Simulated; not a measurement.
# Yb4Ni4Pd4, PBEsol +U: a self-consistent calculation at fixed positions

Program: an electronic-structure code (development build), plane waves with its own PAW datasets. The cell is a known structure type with other elements put in, then strained and with its atoms displaced. It was generated, and needn't be a real material.

## Input

Lengths are in Å, energies in eV and positions fractional. Keys for the starting density, mixing and convergence are left out.

```yaml
crystal:
  lattice:
    - [6.340979, -0.096566, -0.027221]
    - [-0.061128, 4.175547, 0.048675]
    - [-0.029774, 0.084106, 6.866592]
  atoms:
    - { symbol: Yb, position: [0.00144, 0.241093, 0.696463] }
    - { symbol: Yb, position: [0.502515, 0.751189, 0.199819] }
    - { symbol: Yb, position: [0.506392, 0.24539, 0.80324] }
    - { symbol: Yb, position: [0.006787, 0.75895, 0.311476] }
    - { symbol: Ni, position: [0.194079, 0.253099, 0.094412] }
    - { symbol: Ni, position: [0.29883, 0.744967, 0.589385] }
    - { symbol: Ni, position: [0.696527, 0.253118, 0.417271] }
    - { symbol: Ni, position: [0.791143, 0.740868, 0.9064] }
    - { symbol: Pd, position: [0.303533, 0.252861, 0.408533] }
    - { symbol: Pd, position: [0.202024, 0.744871, 0.908009] }
    - { symbol: Pd, position: [0.803401, 0.243758, 0.081815] }
    - { symbol: Pd, position: [0.693908, 0.740647, 0.591631] }
kpoints:
  mp_grid: { grid: [3, 4, 3], shift: [0.0, 0.0, 0.5] }
magnetization:
  spin_polarized: false
scf:
  occupations: { method: cold, width: 0.0732 }
hamiltonian:
  pseudopotentials: { kind: paw }
  xc: pbesol
  hubbard:
    projectors: all-electron-ortho-atomic
    sites:
      - { species: Ni, l: d, u_eff: 1.14 }
      - { species: Yb, l: f, u_eff: 2.39 }
basis:
  ecutwfc: 420
```

## Result

- Free energy: -105551.7607 eV per cell, -8795.9801 eV per atom (its zero depends on the PAW datasets)
- Energy extrapolated to zero smearing: -105551.7591 eV per cell
- Valence electrons: 240
- k-points at the start of the run: 19
- Spin: not polarised

Electrons near each atom are the smooth valence density's integral over a sphere (radii in Å: Yb 1.40, Ni 1.38, Pd 1.40). The spheres may overlap, only waves up to 11 Å⁻¹ are summed, and the values aren't ionic charges.

| Atom | Electrons |
|---|---|
| Yb 1 | 22.37 |
| Yb 2 | 22.34 |
| Yb 3 | 22.36 |
| Yb 4 | 22.37 |
| Ni 5 | 18.05 |
| Ni 6 | 18.08 |
| Ni 7 | 17.99 |
| Ni 8 | 18.08 |
| Pd 9 | 17.72 |
| Pd 10 | 17.66 |
| Pd 11 | 17.65 |
| Pd 12 | 17.74 |

Eigenvalues of the Hubbard occupation matrices (for one spin):

- Yb 1 4f: 0.97 0.98 0.98 0.98 0.99 0.99 0.99
- Yb 2 4f: 0.97 0.98 0.98 0.98 0.98 0.99 0.99
- Yb 3 4f: 0.97 0.98 0.98 0.98 0.99 0.99 0.99
- Yb 4 4f: 0.98 0.98 0.98 0.98 0.99 0.99 0.99
- Ni 5 3d: 0.86 0.87 0.88 0.93 0.94
- Ni 6 3d: 0.86 0.86 0.88 0.93 0.94
- Ni 7 3d: 0.86 0.87 0.87 0.93 0.94
- Ni 8 3d: 0.85 0.87 0.88 0.93 0.94

Long-wave Fourier components of the smooth valence density, as its integral over the cell times exp(-iG·r), in electrons:

| h k l | d, Å | Re | Im |
|---|---|---|---|
| 0 0 1 | 6.865 | -1.91 | 1.71 |
| 1 0 0 | 6.339 | -1.33 | 0.14 |
| 1 0 -1 | 4.676 | 8.91 | 1.75 |
| 1 0 1 | 4.638 | 2.91 | 0.99 |
| 0 1 0 | 4.173 | -0.10 | -0.04 |
| 0 1 1 | 3.604 | 8.85 | -2.05 |
| 1 -1 0 | 3.534 | 0.49 | 1.53 |
| 0 1 -1 | 3.529 | -8.46 | -0.42 |
| 1 1 0 | 3.439 | 2.82 | -1.54 |
| 0 0 2 | 3.433 | -8.03 | 2.00 |
| 1 -1 -1 | 3.174 | 3.88 | 4.44 |
| 2 0 0 | 3.169 | -15.6 | -6.09 |
| 1 -1 1 | 3.111 | 5.55 | 1.17 |
| 1 1 1 | 3.094 | -7.32 | -0.89 |

This state isn't known to be the ground state.
